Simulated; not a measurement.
# Pt2Sn2Ca2, r2SCAN: a self-consistent calculation at fixed positions

Program: an electronic-structure code (development build), plane waves with its own PAW datasets. The cell is a known structure type with other elements put in, at an estimated volume. It was generated, and needn't be a real material.

## Input

Lengths are in Å, energies in eV and positions fractional. Keys for the starting density, mixing and convergence are left out.

```yaml
crystal:
  lattice:
    - [-2.202298, 3.472021, 3.802456]
    - [4.404596, 0.0, 0.0]
    - [2.202298, 3.472021, -3.802456]
  atoms:
    - { symbol: Pt, position: [0.89909, 0.68259, 0.53391] }
    - { symbol: Pt, position: [0.46609, 0.68259, 0.10091] }
    - { symbol: Sn, position: [0.3206, 0.013, 0.2946] }
    - { symbol: Sn, position: [0.7054, 0.013, 0.6794] }
    - { symbol: Ca, position: [0.3058, 0.3058, 0.6942] }
    - { symbol: Ca, position: [0.8876, 0.3876, 0.1124] }
kpoints:
  mp_grid: { grid: [4, 5, 4], shift: [0.5, 0.0, 0.5] }
magnetization:
  spin_polarized: false
scf:
  occupations: { method: fermi_dirac, width: 0.1347 }
  lower_state_search: "off"
hamiltonian:
  pseudopotentials: { kind: paw }
  xc: r2scan
basis:
  ecutwfc: 500
```

## Result

- Free energy: -40798.6231 eV per cell, -6799.7705 eV per atom (its zero depends on the PAW datasets)
- Energy extrapolated to zero smearing: -40798.5556 eV per cell
- Valence electrons: 84
- k-points at the start of the run: 26
- Spin: not polarised

Electrons near each atom are the smooth valence density's integral over a sphere (radii in Å: Pt 1.40, Sn 1.40, Ca 1.40). The spheres may overlap, only waves up to 11 Å⁻¹ are summed, and the values aren't ionic charges.

| Atom | Electrons |
|---|---|
| Pt 1 | 17.26 |
| Pt 2 | 17.26 |
| Sn 3 | 12.75 |
| Sn 4 | 12.75 |
| Ca 5 | 8.64 |
| Ca 6 | 8.59 |

Long-wave Fourier components of the smooth valence density, as its integral over the cell times exp(-iG·r), in electrons:

| h k l | d, Å | Re | Im |
|---|---|---|---|
| 0 0 1 | 5.128 | -7.32 | -4.08 |
| 1 0 0 | 5.128 | -7.32 | 4.08 |
| 0 1 0 | 3.812 | 1.25 | 11.7 |
| 1 -1 -1 | 3.812 | 1.25 | 11.7 |
| 1 0 -1 | 3.803 | -2.21 | -11.9 |
| 1 -1 0 | 3.720 | -1.48 | 0.00 |
| 0 1 1 | 3.720 | -1.48 | 0.00 |
| 1 0 1 | 3.472 | -23.8 | 0.00 |
| 0 1 -1 | 2.659 | -12.4 | -3.85 |
| 1 1 0 | 2.659 | -12.4 | -3.85 |
| 1 -1 -2 | 2.659 | -12.4 | -3.85 |
| 2 -1 -1 | 2.659 | -12.4 | -3.85 |
| 0 1 2 | 2.567 | -8.95 | 22.2 |
| 1 1 1 | 2.567 | -8.95 | -22.2 |

This state isn't known to be the ground state.
